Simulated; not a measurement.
# HgSnCu2S4, r2SCAN: a self-consistent calculation at fixed positions

Program: an electronic-structure code (development build), plane waves with its own PAW datasets. The cell matches entry 2312276 of the Crystallography Open Database, at 1.000 times its volume per atom.

## Input

Lengths are in Å, energies in eV and positions fractional. Keys for the starting density, mixing and convergence are left out.

```yaml
crystal:
  lattice:
    - [-2.79006404, 2.79006404, 5.43031927]
    - [2.79006404, -2.79006404, 5.43031927]
    - [2.79006404, 2.79006404, -5.43031927]
  atoms:
    - { symbol: Hg, position: [0.0, 0.0, 0.0] }
    - { symbol: Sn, position: [0.5, 0.5, 0.0] }
    - { symbol: Cu, position: [0.25, 0.75, 0.5] }
    - { symbol: Cu, position: [0.75, 0.25, 0.5] }
    - { symbol: S, position: [0.60342, 0.60342, 0.4804] }
    - { symbol: S, position: [0.39658, 0.87698, 0.0] }
    - { symbol: S, position: [0.12302, 0.12302, 0.5196] }
    - { symbol: S, position: [0.87698, 0.39658, 0.0] }
kpoints:
  mp_grid: { grid: [4, 4, 5], shift: [0.0, 0.0, 0.0] }
magnetization:
  spin_polarized: true
scf:
  occupations: { method: fermi_dirac, width: 0.1283 }
hamiltonian:
  pseudopotentials: { kind: paw }
  xc: r2scan
basis:
  ecutwfc: 500
```

## Result

- Free energy: -36755.2346 eV per cell, -4594.4043 eV per atom (its zero depends on the PAW datasets)
- Energy extrapolated to zero smearing: -36755.2262 eV per cell
- Valence electrons: 96
- k-points at the start of the run: 27
- Spin: collinear, with every site's spin moment under 0.01 μB

Electrons near each atom are the smooth valence density's integral over a sphere (radii in Å: Hg 1.40, Sn 1.40, Cu 1.40, S 1.32). The spheres may overlap, only waves up to 11 Å⁻¹ are summed, and the values aren't ionic charges.

| Atom | Electrons |
|---|---|
| Hg 1 | 18.60 |
| Sn 2 | 12.34 |
| Cu 3 | 18.67 |
| Cu 4 | 18.67 |
| S 5 | 5.45 |
| S 6 | 5.45 |
| S 7 | 5.45 |
| S 8 | 5.45 |

Long-wave Fourier components of the smooth valence density, as its integral over the cell times exp(-iG·r), in electrons:

| h k l | d, Å | Re | Im |
|---|---|---|---|
| 1 1 -1 | 5.430 | -9.04 | 0.00 |
| 0 1 0 | 4.963 | 4.84 | 0.00 |
| 0 1 -1 | 4.963 | 4.84 | 0.00 |
| 1 0 0 | 4.963 | 4.84 | 0.00 |
| 1 0 -1 | 4.963 | 4.84 | 0.00 |
| 0 0 1 | 3.946 | -7.52 | 0.00 |
| 1 -1 0 | 3.946 | -7.52 | 0.00 |
| 0 2 -1 | 3.192 | 51.5 | 11.4 |
| 1 1 0 | 3.192 | 51.5 | -11.4 |
| 1 1 -2 | 3.192 | 51.5 | -11.4 |
| 2 0 -1 | 3.192 | 51.5 | 11.4 |
| 1 2 -2 | 3.037 | 5.08 | 0.00 |
| 1 2 -1 | 3.037 | 5.08 | 0.00 |
| 2 1 -2 | 3.037 | 5.08 | 0.00 |

This state isn't known to be the ground state.
